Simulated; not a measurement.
# B4Hg2Ge, a composed functional: a self-consistent calculation at fixed positions

Program: an electronic-structure code (development build), plane waves with its own PAW datasets. The cell is a known structure type with other elements put in, then strained and with its atoms displaced. It was generated, and needn't be a real material.

## Input

Lengths are in Å, energies in eV and positions fractional. Keys for the starting density, mixing and convergence are left out.

```yaml
crystal:
  lattice:
    - [3.234588, -0.029077, 0.143246]
    - [-1.642475, 2.830088, -0.024181]
    - [-1.188363, 1.120299, 10.172951]
  atoms:
    - { symbol: B, position: [0.253631, 0.645459, 0.854276] }
    - { symbol: B, position: [0.78798, 0.327399, 0.139611] }
    - { symbol: Hg, position: [0.480715, 0.532108, 0.289131] }
    - { symbol: Hg, position: [0.612519, 0.390429, 0.723871] }
    - { symbol: Ge, position: [0.027889, 0.014681, 0.997488] }
    - { symbol: B, position: [0.050848, 0.791098, 0.403919] }
    - { symbol: B, position: [0.915965, 0.154575, 0.576119] }
kpoints:
  mp_grid: { grid: [6, 6, 2], shift: [0.5, 0.0, 0.0] }
magnetization:
  spin_polarized: false
scf:
  occupations: { method: methfessel_paxton, width: 0.1977 }
  lower_state_search: "off"
hamiltonian:
  pseudopotentials: { kind: paw }
  xc:
    exchange: { pbe: { weight: 1.0, kappa: 1.019, mu: 0.2302 } }
    correlation: lyp
basis:
  ecutwfc: 420
```

## Result

- Free energy: -32561.9416 eV per cell, -4651.7059 eV per atom (its zero depends on the PAW datasets)
- Energy extrapolated to zero smearing: -32561.9405 eV per cell
- Valence electrons: 66
- k-points at the start of the run: 36
- Spin: not polarised

Electrons near each atom are the smooth valence density's integral over a sphere (radii in Å: B 1.15, Hg 1.40, Ge 1.40). The spheres may overlap, only waves up to 11 Å⁻¹ are summed, and the values aren't ionic charges.

| Atom | Electrons |
|---|---|
| B 1 | 2.77 |
| B 2 | 2.66 |
| Hg 3 | 19.08 |
| Hg 4 | 18.95 |
| Ge 5 | 13.06 |
| B 6 | 2.73 |
| B 7 | 2.35 |

Long-wave Fourier components of the smooth valence density, as its integral over the cell times exp(-iG·r), in electrons:

| h k l | d, Å | Re | Im |
|---|---|---|---|
| 0 0 1 | 10.195 | 4.38 | 0.30 |
| 0 0 2 | 5.097 | -17.3 | 3.11 |
| 0 0 3 | 3.398 | 23.2 | -1.64 |
| 1 -1 0 | 2.806 | 20.3 | -8.19 |
| 1 -1 -1 | 2.796 | -8.11 | 8.86 |
| 0 1 0 | 2.793 | -11.7 | -5.85 |
| 1 0 0 | 2.786 | -8.92 | 4.73 |
| 0 1 1 | 2.785 | 20.9 | 1.89 |
| 1 0 1 | 2.688 | 4.37 | -0.51 |
| 1 0 -1 | 2.687 | 18.7 | -4.79 |
| 1 -1 1 | 2.623 | 17.1 | -7.46 |
| 0 1 -1 | 2.612 | 2.82 | -2.54 |
| 1 -1 -2 | 2.599 | 2.54 | 1.83 |
| 0 1 2 | 2.591 | 20.2 | 1.21 |

This state isn't known to be the ground state.
